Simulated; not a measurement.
# Hg4Ce4, r2SCAN: a self-consistent calculation at fixed positions

Program: an electronic-structure code (development build), plane waves with its own PAW datasets. The cell is a known structure type with other elements put in, at an estimated volume. It was generated, and needn't be a real material.

## Input

Lengths are in Å, energies in eV and positions fractional. Keys for the starting density, mixing and convergence are left out.

```yaml
crystal:
  lattice:
    - [4.62969147, 0.0, 0.0]
    - [0.0, 4.62969147, 0.0]
    - [0.0, 0.0, 11.04767548]
  atoms:
    - { symbol: Hg, position: [0.0, 0.0, 0.116] }
    - { symbol: Hg, position: [0.5, 0.5, 0.616] }
    - { symbol: Hg, position: [0.5, 0.5, 0.384] }
    - { symbol: Hg, position: [0.0, 0.0, 0.884] }
    - { symbol: Ce, position: [0.0, 0.0, 0.347] }
    - { symbol: Ce, position: [0.5, 0.5, 0.847] }
    - { symbol: Ce, position: [0.5, 0.5, 0.153] }
    - { symbol: Ce, position: [0.0, 0.0, 0.653] }
kpoints:
  mp_grid: { grid: [4, 4, 2], shift: [0.0, 0.0, 0.0] }
magnetization:
  spin_polarized: false
scf:
  occupations: { method: methfessel_paxton, width: 0.0127 }
  lower_state_search: standard
hamiltonian:
  pseudopotentials: { kind: paw }
  xc: r2scan
basis:
  ecutwfc: 500
```

## Result

- Free energy: -81666.7268 eV per cell, -10208.3408 eV per atom (its zero depends on the PAW datasets)
- Energy extrapolated to zero smearing: -81666.7270 eV per cell
- Valence electrons: 128
- k-points at the start of the run: 12
- Spin: not polarised

Electrons near each atom are the smooth valence density's integral over a sphere (radii in Å: Hg 1.40, Ce 1.40). The spheres may overlap, only waves up to 11 Å⁻¹ are summed, and the values aren't ionic charges.

| Atom | Electrons |
|---|---|
| Hg 1 | 18.91 |
| Hg 2 | 18.91 |
| Hg 3 | 18.91 |
| Hg 4 | 18.91 |
| Ce 5 | 9.39 |
| Ce 6 | 9.39 |
| Ce 7 | 9.39 |
| Ce 8 | 9.39 |

Long-wave Fourier components of the smooth valence density, as its integral over the cell times exp(-iG·r), in electrons:

| h k l | d, Å | Re | Im |
|---|---|---|---|
| 0 0 2 | 5.524 | -4.50 | 0.00 |
| 0 1 1 | 4.270 | 30.5 | 0.00 |
| 0 1 -1 | 4.270 | 30.5 | 0.00 |
| 1 0 1 | 4.270 | 30.5 | 0.00 |
| 1 0 -1 | 4.270 | 30.5 | 0.00 |
| 1 1 0 | 3.274 | 73.9 | 0.00 |
| 1 -1 0 | 3.274 | 73.9 | 0.00 |
| 0 1 3 | 2.882 | -11.8 | 0.00 |
| 0 1 -3 | 2.882 | -11.8 | 0.00 |
| 1 0 3 | 2.882 | -11.8 | 0.00 |
| 1 0 -3 | 2.882 | -11.8 | 0.00 |
| 1 1 2 | 2.816 | -0.44 | 0.00 |
| 1 1 -2 | 2.816 | -0.44 | 0.00 |
| 1 -1 2 | 2.816 | -0.44 | 0.00 |

This state isn't known to be the ground state.
